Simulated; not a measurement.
# K4PbCd2, PBE: a self-consistent calculation at fixed positions

Program: an electronic-structure code (development build), plane waves with its own PAW datasets. The cell is a crystal's, with a point defect. It was generated, and needn't be a real material.

## Input

Lengths are in Å, energies in eV and positions fractional. Keys for the starting density, mixing and convergence are left out.

```yaml
crystal:
  lattice:
    - [-6.60705, -0.024419, 0.106126]
    - [-0.106276, -4.135979, 5.116357]
    - [-0.07375, 4.143258, 5.122073]
  atoms:
    - { symbol: K, position: [0.754994, 0.299891, 0.058599] }
    - { symbol: K, position: [0.211045, 0.028364, 0.319415] }
    - { symbol: K, position: [0.760878, 0.943881, 0.677537] }
    - { symbol: K, position: [0.233079, 0.670401, 0.933654] }
    - { symbol: Pb, position: [0.250433, 0.237465, 0.810596] }
    - { symbol: Cd, position: [0.023715, 0.516166, 0.491214] }
    - { symbol: Cd, position: [0.479672, 0.509002, 0.480723] }
kpoints:
  mp_grid: { grid: [3, 3, 3], shift: [0.0, 0.5, 0.0] }
magnetization:
  spin_polarized: false
scf:
  occupations: { method: fermi_dirac }
  lower_state_search: "off"
hamiltonian:
  pseudopotentials: { kind: paw }
  xc: pbe
basis:
  ecutwfc: 420
```

## Result

- Free energy: -34566.3584 eV per cell, -4938.0512 eV per atom (its zero depends on the PAW datasets)
- Energy extrapolated to zero smearing: -34566.2914 eV per cell
- Valence electrons: 90
- k-points at the start of the run: 14
- Spin: not polarised

Electrons near each atom are the smooth valence density's integral over a sphere (radii in Å: K 1.40, Pb 1.40, Cd 1.40). The spheres may overlap, only waves up to 11 Å⁻¹ are summed, and the values aren't ionic charges.

| Atom | Electrons |
|---|---|
| K 1 | 7.83 |
| K 2 | 7.85 |
| K 3 | 7.82 |
| K 4 | 7.87 |
| Pb 5 | 12.12 |
| Cd 6 | 18.69 |
| Cd 7 | 18.67 |

Long-wave Fourier components of the smooth valence density, as its integral over the cell times exp(-iG·r), in electrons:

| h k l | d, Å | Re | Im |
|---|---|---|---|
| 1 0 0 | 6.604 | 3.34 | -17.1 |
| 0 0 1 | 6.442 | -24.2 | 8.25 |
| 0 1 0 | 6.432 | -26.7 | -8.46 |
| 0 1 1 | 5.117 | 26.2 | -5.06 |
| 1 1 0 | 4.671 | 0.26 | 5.72 |
| 1 0 1 | 4.647 | 2.54 | 0.73 |
| 1 0 -1 | 4.577 | -2.73 | 0.28 |
| 1 -1 0 | 4.546 | 3.12 | 3.55 |
| 0 1 -1 | 4.139 | 20.1 | -10.1 |
| 1 1 1 | 4.112 | -5.41 | -16.1 |
| 1 -1 -1 | 3.981 | 1.59 | -10.9 |
| 1 1 -1 | 3.520 | 17.4 | 7.03 |
| 1 -1 1 | 3.495 | -18.2 | 3.64 |
| 2 0 0 | 3.302 | -1.79 | -3.20 |

This state isn't known to be the ground state.
